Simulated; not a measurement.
# La2NiO4, r2SCAN: a self-consistent calculation at fixed positions

Program: an electronic-structure code (development build), plane waves with its own PAW datasets. The cell matches entry 2002192 of the Crystallography Open Database, at 0.972 times its volume per atom.

## Input

Lengths are in Å, energies in eV and positions fractional. Keys for the starting density, mixing and convergence are left out.

```yaml
crystal:
  lattice:
    - [-1.91617166, 1.91617166, 6.263093]
    - [1.91617166, -1.91617166, 6.263093]
    - [1.91617166, 1.91617166, -6.263093]
  atoms:
    - { symbol: La, position: [0.3614, 0.3614, 0.0] }
    - { symbol: La, position: [0.6386, 0.6386, 0.0] }
    - { symbol: Ni, position: [0.0, 0.0, 0.0] }
    - { symbol: O, position: [0.5, 0.0, 0.5] }
    - { symbol: O, position: [0.0, 0.5, 0.5] }
    - { symbol: O, position: [0.177, 0.177, 0.0] }
    - { symbol: O, position: [0.823, 0.823, 0.0] }
kpoints:
  mp_grid: { grid: [5, 5, 7], shift: [0.0, 0.0, 0.5] }
magnetization:
  spin_polarized: false
scf:
  occupations: { method: fermi_dirac }
  lower_state_search: "off"
hamiltonian:
  pseudopotentials: { kind: paw }
  xc: r2scan
basis:
  ecutwfc: 500
```

## Result

- Free energy: -20658.5059 eV per cell, -2951.2151 eV per atom (its zero depends on the PAW datasets)
- Energy extrapolated to zero smearing: -20658.4670 eV per cell
- Valence electrons: 64
- k-points at the start of the run: 54
- Spin: not polarised

Electrons near each atom are the smooth valence density's integral over a sphere (radii in Å: La 1.40, Ni 1.38, O 0.95). The spheres may overlap, only waves up to 11 Å⁻¹ are summed, and the values aren't ionic charges.

| Atom | Electrons |
|---|---|
| La 1 | 8.23 |
| La 2 | 8.23 |
| Ni 3 | 18.41 |
| O 4 | 5.77 |
| O 5 | 5.77 |
| O 6 | 5.67 |
| O 7 | 5.67 |

Long-wave Fourier components of the smooth valence density, as its integral over the cell times exp(-iG·r), in electrons:

| h k l | d, Å | Re | Im |
|---|---|---|---|
| 1 1 -1 | 6.263 | 18.3 | 0.00 |
| 0 1 0 | 3.665 | 12.2 | 0.00 |
| 0 1 -1 | 3.665 | 12.2 | 0.00 |
| 1 0 0 | 3.665 | 12.2 | 0.00 |
| 1 0 -1 | 3.665 | 12.2 | 0.00 |
| 2 2 -2 | 3.131 | 12.6 | 0.00 |
| 1 2 -2 | 2.823 | 10.8 | 0.00 |
| 1 2 -1 | 2.823 | 10.8 | 0.00 |
| 2 1 -2 | 2.823 | 10.8 | 0.00 |
| 2 1 -1 | 2.823 | 10.8 | 0.00 |
| 0 0 1 | 2.710 | 19.7 | 0.00 |
| 1 -1 0 | 2.710 | 19.7 | 0.00 |
| 0 2 -1 | 2.487 | -1.37 | 0.00 |
| 1 1 0 | 2.487 | -1.37 | 0.00 |

This state isn't known to be the ground state.
